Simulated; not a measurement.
# S, a composed functional: a self-consistent calculation at fixed positions

Program: an electronic-structure code (development build), plane waves with its own PAW datasets. The system is an isolated atom, molecule or cluster in a periodic box.

## Input

Lengths are in Å, energies in eV and positions fractional. Keys for the starting density, mixing and convergence are left out.

```yaml
crystal:
  lattice:
    - [11.404361, 0.0, 0.0]
    - [0.0, 11.174495, 0.0]
    - [0.0, 0.0, 10.317337]
  atoms:
    - { symbol: S, position: [0.041651, 0.404172, 0.303086] }
kpoints:
  mp_grid: { grid: [1, 1, 1], shift: [0.0, 0.0, 0.0] }
magnetization:
  spin_polarized: false
scf:
  occupations: { method: fermi_dirac }
  lower_state_search: "off"
hamiltonian:
  pseudopotentials: { kind: paw }
  xc:
    exchange: { pbe: { weight: 1.0, kappa: 0.921, mu: 0.141 } }
    correlation: pbesol
basis:
  ecutwfc: 420
```

## Result

- Free energy: -885.2461 eV per cell, -885.2461 eV per atom (its zero depends on the PAW datasets)
- Energy extrapolated to zero smearing: -885.0551 eV per cell
- Valence electrons: 6
- k-points at the start of the run: 1
- Spin: not polarised

Electrons near each atom are the smooth valence density's integral over a sphere (radii in Å: S 1.32). The spheres may overlap, only waves up to 11 Å⁻¹ are summed, and the values aren't ionic charges.

| Atom | Electrons |
|---|---|
| S 1 | 4.69 |

Long-wave Fourier components of the smooth valence density, as its integral over the cell times exp(-iG·r), in electrons:

| h k l | d, Å | Re | Im |
|---|---|---|---|
| 1 0 0 | 11.404 | 5.43 | -1.46 |
| 0 1 0 | 11.175 | -4.63 | -3.18 |
| 0 0 1 | 10.317 | -1.82 | -5.24 |
| 1 1 0 | 7.982 | -4.96 | -1.76 |
| 1 -1 0 | 7.982 | -3.42 | 4.00 |
| 1 0 1 | 7.651 | -2.92 | -4.31 |
| 1 0 -1 | 7.651 | -0.37 | 5.19 |
| 0 1 1 | 7.580 | -1.38 | 5.01 |
| 0 1 -1 | 7.580 | 4.18 | -3.08 |
| 1 1 1 | 6.313 | -0.03 | 4.88 |
| 1 1 -1 | 6.313 | 3.04 | -3.81 |
| 1 -1 1 | 6.313 | 4.54 | 1.78 |
| 1 -1 -1 | 6.313 | -2.47 | -4.21 |
| 2 0 0 | 5.702 | 4.03 | -2.33 |

This state isn't known to be the ground state.
